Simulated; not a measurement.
# ReO6CoSr2, a composed functional: a self-consistent calculation at fixed positions

Program: an electronic-structure code (development build), plane waves with its own PAW datasets. The cell is a known structure type with other elements put in, then strained and with its atoms displaced. It was generated, and needn't be a real material.

## Input

Lengths are in Å, energies in eV and positions fractional. Keys for the starting density, mixing and convergence are left out.

```yaml
crystal:
  lattice:
    - [0.002329, 5.570676, 0.05091]
    - [5.504649, 0.002329, -0.005978]
    - [2.75774, 2.750298, -3.861508]
  atoms:
    - { symbol: Re, position: [0.993601, 0.997735, 0.008914] }
    - { symbol: O, position: [0.237618, 0.246522, 0.004745] }
    - { symbol: O, position: [0.244022, 0.756968, 0.000664] }
    - { symbol: O, position: [0.742986, 0.750796, 0.009623] }
    - { symbol: O, position: [0.746601, 0.2482, 0.004041] }
    - { symbol: Co, position: [0.504943, 0.496726, 0.994675] }
    - { symbol: O, position: [0.250404, 0.246896, 0.508988] }
    - { symbol: O, position: [0.76169, 0.763528, 0.488427] }
    - { symbol: Sr, position: [0.753159, 0.255052, 0.497242] }
    - { symbol: Sr, position: [0.246045, 0.752225, 0.503641] }
kpoints:
  mp_grid: { grid: [4, 4, 5], shift: [0.5, 0.5, 0.5] }
magnetization:
  spin_polarized: false
scf:
  occupations: { method: fermi_dirac }
  lower_state_search: "off"
hamiltonian:
  pseudopotentials: { kind: paw }
  xc:
    exchange: { pbe: { weight: 1.0, kappa: 0.943, mu: 0.2097 } }
    correlation: { pbe: { weight: 1.0, beta: 0.0684 } }
basis:
  ecutwfc: 420
```

## Result

- Free energy: -26465.9681 eV per cell, -2646.5968 eV per atom (its zero depends on the PAW datasets)
- Energy extrapolated to zero smearing: -26465.8330 eV per cell
- Valence electrons: 88
- k-points at the start of the run: 40
- Spin: not polarised

Electrons near each atom are the smooth valence density's integral over a sphere (radii in Å: Re 1.40, O 0.95, Co 1.39, Sr 1.40). The spheres may overlap, only waves up to 11 Å⁻¹ are summed, and the values aren't ionic charges.

| Atom | Electrons |
|---|---|
| Re 1 | 14.75 |
| O 2 | 5.75 |
| O 3 | 5.74 |
| O 4 | 5.73 |
| O 5 | 5.74 |
| Co 6 | 17.29 |
| O 7 | 5.73 |
| O 8 | 5.78 |
| Sr 9 | 8.04 |
| Sr 10 | 8.04 |

Long-wave Fourier components of the smooth valence density, as its integral over the cell times exp(-iG·r), in electrons:

| h k l | d, Å | Re | Im |
|---|---|---|---|
| 1 0 0 | 4.566 | -2.61 | 0.87 |
| 0 1 1 | 4.496 | -3.12 | -1.22 |
| 1 0 1 | 4.487 | -2.78 | -0.18 |
| 0 1 0 | 4.486 | -2.73 | -0.18 |
| 1 1 1 | 3.917 | 22.1 | -0.32 |
| 1 -1 0 | 3.914 | 22.1 | -0.75 |
| 0 0 1 | 3.884 | 22.1 | -0.76 |
| 2 0 1 | 2.785 | 19.3 | -1.77 |
| 1 -1 -1 | 2.777 | 19.2 | 0.25 |
| 1 1 0 | 2.774 | 19.3 | 0.23 |
| 0 2 1 | 2.752 | 19.0 | 0.45 |
| 1 1 2 | 2.742 | 19.0 | 0.55 |
| 1 -1 1 | 2.737 | 19.0 | -0.47 |
| 2 1 1 | 2.378 | -5.15 | 0.25 |

This state isn't known to be the ground state.
